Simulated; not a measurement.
# Fe2O6La2, r2SCAN +U: a self-consistent calculation at fixed positions

Program: an electronic-structure code (development build), plane waves with its own PAW datasets. The cell is a known structure type with other elements put in, at an estimated volume. It was generated, and needn't be a real material.

## Input

Lengths are in Å, energies in eV and positions fractional. Keys for the starting density, mixing and convergence are left out.

```yaml
crystal:
  lattice:
    - [3.95578336, 0.0, 0.0]
    - [0.0, 3.95578336, 0.0]
    - [0.0, 0.0, 7.91156671]
  atoms:
    - { symbol: Fe, position: [0.0, 0.0, 0.0], spin: 5.0 }
    - { symbol: Fe, position: [0.0, 0.0, 0.5], spin: -5.0 }
    - { symbol: O, position: [0.5, 0.0, 0.0] }
    - { symbol: O, position: [0.5, 0.0, 0.5] }
    - { symbol: O, position: [0.0, 0.5, 0.0] }
    - { symbol: O, position: [0.0, 0.5, 0.5] }
    - { symbol: O, position: [0.0, 0.0, 0.25] }
    - { symbol: O, position: [0.0, 0.0, 0.75] }
    - { symbol: La, position: [0.5, 0.5, 0.25] }
    - { symbol: La, position: [0.5, 0.5, 0.75] }
kpoints:
  mp_grid: { grid: [5, 5, 3], shift: [0.5, 0.5, 0.0] }
magnetization:
  spin_polarized: true
scf:
  occupations: { method: fermi_dirac }
hamiltonian:
  pseudopotentials: { kind: paw }
  xc: r2scan
  hubbard:
    projectors: all-electron-ortho-atomic
    sites: [{ species: Fe, l: d, u_eff: 4.33 }]
basis:
  ecutwfc: 500
```

## Result

- Free energy: -24920.7442 eV per cell, -2492.0744 eV per atom (its zero depends on the PAW datasets)
- Energy extrapolated to zero smearing: -24920.7441 eV per cell
- Valence electrons: 90
- k-points at the start of the run: 12
- Spin: collinear
- Total spin moment of the cell: about 0.0 μB

Electrons near each atom are the smooth valence density's integral over a sphere (radii in Å: Fe 1.40, O 0.95, La 1.40). The spheres may overlap, only waves up to 11 Å⁻¹ are summed, and the values aren't ionic charges. The spin moments are the program's own, from other spheres that don't overlap.

| Atom | Electrons | Spin moment, μB |
|---|---|---|
| Fe 1 | 16.07 | 4.03 |
| Fe 2 | 16.07 | -4.03 |
| O 3 | 5.76 | 0.17 |
| O 4 | 5.76 | -0.17 |
| O 5 | 5.76 | 0.17 |
| O 6 | 5.76 | -0.17 |
| O 7 | 5.75 | 0.00 |
| O 8 | 5.75 | 0.00 |
| La 9 | 8.01 | 0.00 |
| La 10 | 8.01 | 0.00 |

Long-wave Fourier components of the smooth valence density, as the integral over the cell of the density times exp(-iG·r), in electrons:

| h k l | d, Å | Re | Im |
|---|---|---|---|
| 0 1 0 | 3.956 | 24.1 | 0.00 |
| 1 0 0 | 3.956 | 24.1 | 0.00 |
| 0 0 2 | 3.956 | 24.1 | 0.00 |
| 1 1 0 | 2.797 | 19.7 | 0.00 |
| 1 -1 0 | 2.797 | 19.7 | 0.00 |
| 0 1 2 | 2.797 | 19.7 | 0.00 |
| 0 1 -2 | 2.797 | 19.7 | 0.00 |
| 1 0 2 | 2.797 | 19.7 | 0.00 |
| 1 0 -2 | 2.797 | 19.7 | 0.00 |
| 1 1 2 | 2.284 | -7.47 | 0.00 |
| 1 1 -2 | 2.284 | -7.47 | 0.00 |
| 1 -1 2 | 2.284 | -7.47 | 0.00 |
| 1 -1 -2 | 2.284 | -7.47 | 0.00 |
| 0 2 0 | 1.978 | 37.1 | 0.00 |

This state isn't known to be the ground state.
